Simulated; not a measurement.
# BH3, r2SCAN: a self-consistent calculation at fixed positions

Program: an electronic-structure code (development build), plane waves with its own PAW datasets. The system is an isolated atom, molecule or cluster in a periodic box.

## Input

Lengths are in Å, energies in eV and positions fractional. Keys for the starting density, mixing and convergence are left out.

```yaml
crystal:
  lattice:
    - [9.282737, 0.0, 0.0]
    - [0.0, 9.381766, 0.0]
    - [0.0, 0.0, 8.166216]
  atoms:
    - { symbol: B, position: [0.482463865, 0.525729917, 0.495253311] }
    - { symbol: H, position: [0.404129928, 0.600135853, 0.540615662] }
    - { symbol: H, position: [0.595870072, 0.56885059, 0.459384338] }
    - { symbol: H, position: [0.474239277, 0.399864147, 0.461154533] }
kpoints:
  mp_grid: { grid: [1, 1, 1], shift: [0.0, 0.0, 0.0] }
magnetization:
  spin_polarized: false
scf:
  occupations: { method: fermi_dirac }
  lower_state_search: "off"
hamiltonian:
  pseudopotentials: { kind: paw }
  xc: r2scan
basis:
  ecutwfc: 500
```

## Result

- Free energy: -203.1481 eV per cell, -50.7870 eV per atom (its zero depends on the PAW datasets)
- Energy extrapolated to zero smearing: -203.1481 eV per cell
- Valence electrons: 6
- k-points at the start of the run: 1
- Spin: not polarised

Electrons near each atom are the smooth valence density's integral over a sphere (radii in Å: B 1.15, H 0.66). The spheres may overlap, only waves up to 11 Å⁻¹ are summed, and the values aren't ionic charges.

| Atom | Electrons |
|---|---|
| B 1 | 3.27 |
| H 2 | 0.90 |
| H 3 | 0.83 |
| H 4 | 0.78 |

Long-wave Fourier components of the smooth valence density, as its integral over the cell times exp(-iG·r), in electrons:

| h k l | d, Å | Re | Im |
|---|---|---|---|
| 0 1 0 | 9.382 | -5.12 | 0.83 |
| 1 0 0 | 9.283 | -5.23 | -0.44 |
| 0 0 1 | 8.166 | -5.49 | -0.33 |
| 1 1 0 | 6.599 | 4.48 | -0.29 |
| 1 -1 0 | 6.599 | 4.45 | 0.96 |
| 0 1 1 | 6.160 | 4.50 | -0.47 |
| 0 1 -1 | 6.160 | 4.87 | -1.06 |
| 1 0 1 | 6.131 | 5.06 | 0.72 |
| 1 0 -1 | 6.131 | 4.52 | 0.10 |
| 1 1 1 | 5.133 | -4.18 | 0.14 |
| 1 1 -1 | 5.133 | -4.06 | 0.39 |
| 1 -1 1 | 5.133 | -4.48 | -1.32 |
| 1 -1 -1 | 5.133 | -3.69 | -0.45 |
| 0 2 0 | 4.691 | 3.03 | -1.30 |

This state isn't known to be the ground state.
